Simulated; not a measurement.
# CeIn5Co, r2SCAN: a self-consistent calculation at fixed positions

Program: an electronic-structure code (development build), plane waves with its own PAW datasets. The cell matches entry 1524640 of the Crystallography Open Database, at 1.022 times its volume per atom.

## Input

Lengths are in Å, energies in eV and positions fractional. Keys for the starting density, mixing and convergence are left out.

```yaml
crystal:
  lattice:
    - [4.63394356, 0.0, 0.0]
    - [0.0, 4.63394356, 0.0]
    - [0.0, 0.0, 7.59398706]
  atoms:
    - { symbol: Ce, position: [0.0, 0.0, 0.0] }
    - { symbol: In, position: [0.0, 0.5, 0.3103] }
    - { symbol: In, position: [0.5, 0.0, 0.3103] }
    - { symbol: In, position: [0.0, 0.5, 0.6897] }
    - { symbol: In, position: [0.5, 0.0, 0.6897] }
    - { symbol: Co, position: [0.0, 0.0, 0.5] }
    - { symbol: In, position: [0.5, 0.5, 0.0] }
kpoints:
  mp_grid: { grid: [4, 4, 3], shift: [0.5, 0.5, 0.5] }
magnetization:
  spin_polarized: false
scf:
  occupations: { method: fermi_dirac, width: 0.0383 }
  lower_state_search: "off"
hamiltonian:
  pseudopotentials: { kind: paw }
  xc: r2scan
basis:
  ecutwfc: 500
```

## Result

- Free energy: -39782.4662 eV per cell, -5683.2095 eV per atom (its zero depends on the PAW datasets)
- Energy extrapolated to zero smearing: -39782.4418 eV per cell
- Valence electrons: 94
- k-points at the start of the run: 6
- Spin: not polarised

Electrons near each atom are the smooth valence density's integral over a sphere (radii in Å: Ce 1.40, In 1.40, Co 1.39). The spheres may overlap, only waves up to 11 Å⁻¹ are summed, and the values aren't ionic charges.

| Atom | Electrons |
|---|---|
| Ce 1 | 9.35 |
| In 2 | 11.52 |
| In 3 | 11.52 |
| In 4 | 11.52 |
| In 5 | 11.52 |
| Co 6 | 16.61 |
| In 7 | 11.51 |

Long-wave Fourier components of the smooth valence density, as its integral over the cell times exp(-iG·r), in electrons:

| h k l | d, Å | Re | Im |
|---|---|---|---|
| 0 0 1 | 7.594 | -11.7 | 0.00 |
| 0 1 0 | 4.634 | 12.7 | 0.00 |
| 1 0 0 | 4.634 | 12.7 | 0.00 |
| 0 1 1 | 3.956 | -17.0 | 0.00 |
| 0 1 -1 | 3.956 | -17.0 | 0.00 |
| 1 0 1 | 3.956 | -17.0 | 0.00 |
| 1 0 -1 | 3.956 | -17.0 | 0.00 |
| 0 0 2 | 3.797 | 3.22 | 0.00 |
| 1 1 0 | 3.277 | -6.15 | 0.00 |
| 1 -1 0 | 3.277 | -6.15 | 0.00 |
| 1 1 1 | 3.009 | 10.6 | 0.00 |
| 1 1 -1 | 3.009 | 10.6 | 0.00 |
| 1 -1 1 | 3.009 | 10.6 | 0.00 |
| 1 -1 -1 | 3.009 | 10.6 | 0.00 |

This state isn't known to be the ground state.
